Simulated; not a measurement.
# Si4O7, r2SCAN: a self-consistent calculation at fixed positions

Program: an electronic-structure code (development build), plane waves with its own PAW datasets. The cell is a crystal's, with a point defect. It was generated, and needn't be a real material.

## Input

Lengths are in Å, energies in eV and positions fractional. Keys for the starting density, mixing and convergence are left out.

```yaml
crystal:
  lattice:
    - [4.854237, 0.048857, 0.008154]
    - [0.048857, 5.044646, -0.032881]
    - [0.011334, -0.045705, 6.638377]
  atoms:
    - { symbol: Si, position: [0.295803, 0.312737, 0.002527] }
    - { symbol: Si, position: [0.188457, 0.804067, 0.233557] }
    - { symbol: Si, position: [0.687404, 0.705352, 0.501439] }
    - { symbol: Si, position: [0.803907, 0.195435, 0.74497] }
    - { symbol: O, position: [0.231825, 0.114031, 0.16759] }
    - { symbol: O, position: [0.383609, 0.753042, 0.419575] }
    - { symbol: O, position: [0.749546, 0.893309, 0.689019] }
    - { symbol: O, position: [0.609192, 0.246691, 0.933167] }
    - { symbol: O, position: [0.732214, 0.393838, 0.547172] }
    - { symbol: O, position: [0.875639, 0.760957, 0.309738] }
    - { symbol: O, position: [0.269956, 0.623549, 0.061255] }
kpoints:
  mp_grid: { grid: [4, 4, 3], shift: [0.0, 0.0, 0.0] }
magnetization:
  spin_polarized: false
scf:
  occupations: { method: fermi_dirac }
  lower_state_search: "off"
hamiltonian:
  pseudopotentials: { kind: paw }
  xc: r2scan
basis:
  ecutwfc: 500
```

## Result

- Free energy: -6546.8350 eV per cell, -595.1668 eV per atom (its zero depends on the PAW datasets)
- Energy extrapolated to zero smearing: -6546.8350 eV per cell
- Valence electrons: 58
- k-points at the start of the run: 26
- Spin: not polarised

Electrons near each atom are the smooth valence density's integral over a sphere (radii in Å: Si 1.40, O 0.95). The spheres may overlap, only waves up to 11 Å⁻¹ are summed, and the values aren't ionic charges.

| Atom | Electrons |
|---|---|
| Si 1 | 6.61 |
| Si 2 | 7.97 |
| Si 3 | 7.71 |
| Si 4 | 6.15 |
| O 5 | 6.06 |
| O 6 | 6.08 |
| O 7 | 6.05 |
| O 8 | 6.03 |
| O 9 | 5.95 |
| O 10 | 6.04 |
| O 11 | 6.10 |

Long-wave Fourier components of the smooth valence density, as its integral over the cell times exp(-iG·r), in electrons:

| h k l | d, Å | Re | Im |
|---|---|---|---|
| 0 0 1 | 6.638 | -1.11 | -5.84 |
| 0 1 0 | 5.044 | 0.84 | 5.66 |
| 1 0 0 | 4.854 | -4.86 | 3.62 |
| 0 1 -1 | 4.042 | -8.41 | -10.9 |
| 0 1 1 | 3.990 | 9.66 | -10.4 |
| 1 0 1 | 3.925 | -16.2 | -16.1 |
| 1 0 -1 | 3.911 | 14.0 | -9.06 |
| 1 1 0 | 3.532 | 4.92 | 3.10 |
| 1 -1 0 | 3.463 | -1.18 | -2.70 |
| 0 0 2 | 3.319 | 3.72 | -2.67 |
| 1 1 -1 | 3.127 | 5.54 | 7.18 |
| 1 1 1 | 3.110 | -3.26 | 10.4 |
| 1 -1 1 | 3.085 | -5.52 | -3.65 |
| 1 -1 -1 | 3.056 | 3.64 | 2.06 |

This state isn't known to be the ground state.
